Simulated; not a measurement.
# Be2Pd2, a composed functional: a self-consistent calculation at fixed positions

Program: an electronic-structure code (development build), plane waves with its own PAW datasets. The cell is strained, with displaced atoms. It was generated, and needn't be a real material.

## Input

Lengths are in Å, energies in eV and positions fractional. Keys for the starting density, mixing and convergence are left out.

```yaml
crystal:
  lattice:
    - [5.737537, 0.120808, -0.061286]
    - [0.060404, 2.860554, -0.108527]
    - [-0.030643, -0.108527, 2.824548]
  atoms:
    - { symbol: Be, position: [0.983895, 0.980824, 0.068947] }
    - { symbol: Be, position: [0.496216, 0.07359, 0.98561] }
    - { symbol: Pd, position: [0.249145, 0.539303, 0.505352], spin: 1.0 }
    - { symbol: Pd, position: [0.758489, 0.498318, 0.492134], spin: -1.0 }
kpoints:
  mp_grid: { grid: [3, 6, 6], shift: [0, 0, 0] }
magnetization:
  spin_polarized: true
scf:
  occupations: { method: fermi_dirac, width: 0.0103 }
hamiltonian:
  pseudopotentials: { kind: paw }
  xc: { exchange: pbe, correlation: pbe, exx: { coeff: 0.216 } }
basis:
  ecutwfc: 420
```

## Result

- Free energy: -14136.9498 eV per cell, -3534.2375 eV per atom (its zero depends on the PAW datasets)
- Energy extrapolated to zero smearing: -14136.9498 eV per cell
- Valence electrons: 40
- k-points at the start of the run: 56
- Spin: collinear, with every site's spin moment under 0.01 μB

Electrons near each atom are the smooth valence density's integral over a sphere (radii in Å: Be 1.31, Pd 1.40). The spheres may overlap, only waves up to 11 Å⁻¹ are summed, and the values aren't ionic charges.

| Atom | Electrons |
|---|---|
| Be 1 | 2.21 |
| Be 2 | 2.04 |
| Pd 3 | 17.54 |
| Pd 4 | 17.60 |

Long-wave Fourier components of the smooth valence density, as its integral over the cell times exp(-iG·r), in electrons:

| h k l | d, Å | Re | Im |
|---|---|---|---|
| 1 0 0 | 5.733 | 0.93 | 0.08 |
| 2 0 0 | 2.866 | -21.4 | 1.23 |
| 0 1 0 | 2.853 | -21.1 | 2.44 |
| 0 0 1 | 2.818 | -21.2 | -0.37 |
| 1 1 0 | 2.597 | 2.05 | -0.06 |
| 1 0 -1 | 2.548 | -1.48 | 0.24 |
| 1 -1 0 | 2.513 | -3.07 | -0.44 |
| 1 0 1 | 2.510 | 0.25 | -0.15 |
| 0 1 -1 | 2.085 | 15.6 | -1.96 |
| 2 1 0 | 2.065 | 15.2 | -2.54 |
| 2 0 -1 | 2.029 | 15.0 | -0.80 |
| 2 0 1 | 1.991 | 14.6 | -0.59 |
| 1 1 -1 | 1.988 | -0.84 | 0.18 |
| 2 -1 0 | 1.982 | 14.2 | 1.03 |

This state isn't known to be the ground state.
